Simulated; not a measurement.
# CaSnB2O5, r2SCAN: a self-consistent calculation at fixed positions

Program: an electronic-structure code (development build), plane waves with its own PAW datasets. The cell is a crystal's, with a point defect. It was generated, and needn't be a real material.

## Input

Lengths are in Å, energies in eV and positions fractional. Keys for the starting density, mixing and convergence are left out.

```yaml
crystal:
  lattice:
    - [2.48071, 4.261795, 0.027187]
    - [-2.43215, 4.233758, 0.002357]
    - [-2.42094, 1.420724, 5.336739]
  atoms:
    - { symbol: Ca, position: [0.985667, 0.001657, 0.996657] }
    - { symbol: Sn, position: [0.514962, 0.98403, 0.49604] }
    - { symbol: B, position: [0.233833, 0.515991, 0.712336] }
    - { symbol: B, position: [0.742757, 0.508272, 0.289696] }
    - { symbol: O, position: [0.499714, 0.203102, 0.719845] }
    - { symbol: O, position: [0.267118, 0.785947, 0.718518] }
    - { symbol: O, position: [0.946484, 0.571406, 0.713529] }
    - { symbol: O, position: [0.478345, 0.812744, 0.269077] }
    - { symbol: O, position: [0.715675, 0.231056, 0.266552] }
kpoints:
  mp_grid: { grid: [4, 5, 4], shift: [0.5, 0.0, 0.5] }
magnetization:
  spin_polarized: false
scf:
  occupations: { method: methfessel_paxton, width: 0.2921 }
  lower_state_search: "off"
hamiltonian:
  pseudopotentials: { kind: paw }
  xc: r2scan
basis:
  ecutwfc: 500
```

## Result

- Free energy: -11022.1920 eV per cell, -1224.6880 eV per atom (its zero depends on the PAW datasets)
- Energy extrapolated to zero smearing: -11022.1920 eV per cell
- Valence electrons: 60
- k-points at the start of the run: 40
- Spin: not polarised

Electrons near each atom are the smooth valence density's integral over a sphere (radii in Å: Ca 1.40, Sn 1.40, B 1.15, O 0.95). The spheres may overlap, only waves up to 11 Å⁻¹ are summed, and the values aren't ionic charges.

| Atom | Electrons |
|---|---|
| Ca 1 | 8.39 |
| Sn 2 | 12.80 |
| B 3 | 5.31 |
| B 4 | 3.94 |
| O 5 | 5.92 |
| O 6 | 5.89 |
| O 7 | 6.03 |
| O 8 | 5.98 |
| O 9 | 5.83 |

Long-wave Fourier components of the smooth valence density, as its integral over the cell times exp(-iG·r), in electrons:

| h k l | d, Å | Re | Im |
|---|---|---|---|
| 0 0 1 | 5.344 | -9.08 | 5.07 |
| 1 0 0 | 4.142 | -9.83 | 2.47 |
| 1 1 0 | 4.099 | -1.35 | 0.96 |
| 0 1 1 | 4.086 | -4.65 | -6.12 |
| 1 1 1 | 3.764 | 6.22 | -4.24 |
| 1 0 -1 | 3.752 | 5.87 | -5.68 |
| 0 1 0 | 3.751 | 13.3 | 2.91 |
| 1 0 1 | 2.942 | 22.7 | 4.88 |
| 1 1 -1 | 2.905 | 21.7 | 4.23 |
| 0 1 2 | 2.902 | 15.4 | 1.11 |
| 0 0 2 | 2.672 | -9.18 | -2.46 |
| 1 1 2 | 2.568 | -0.94 | 1.10 |
| 0 1 -1 | 2.562 | 0.66 | 2.29 |
| 1 0 -2 | 2.550 | 5.58 | 1.61 |

This state isn't known to be the ground state.
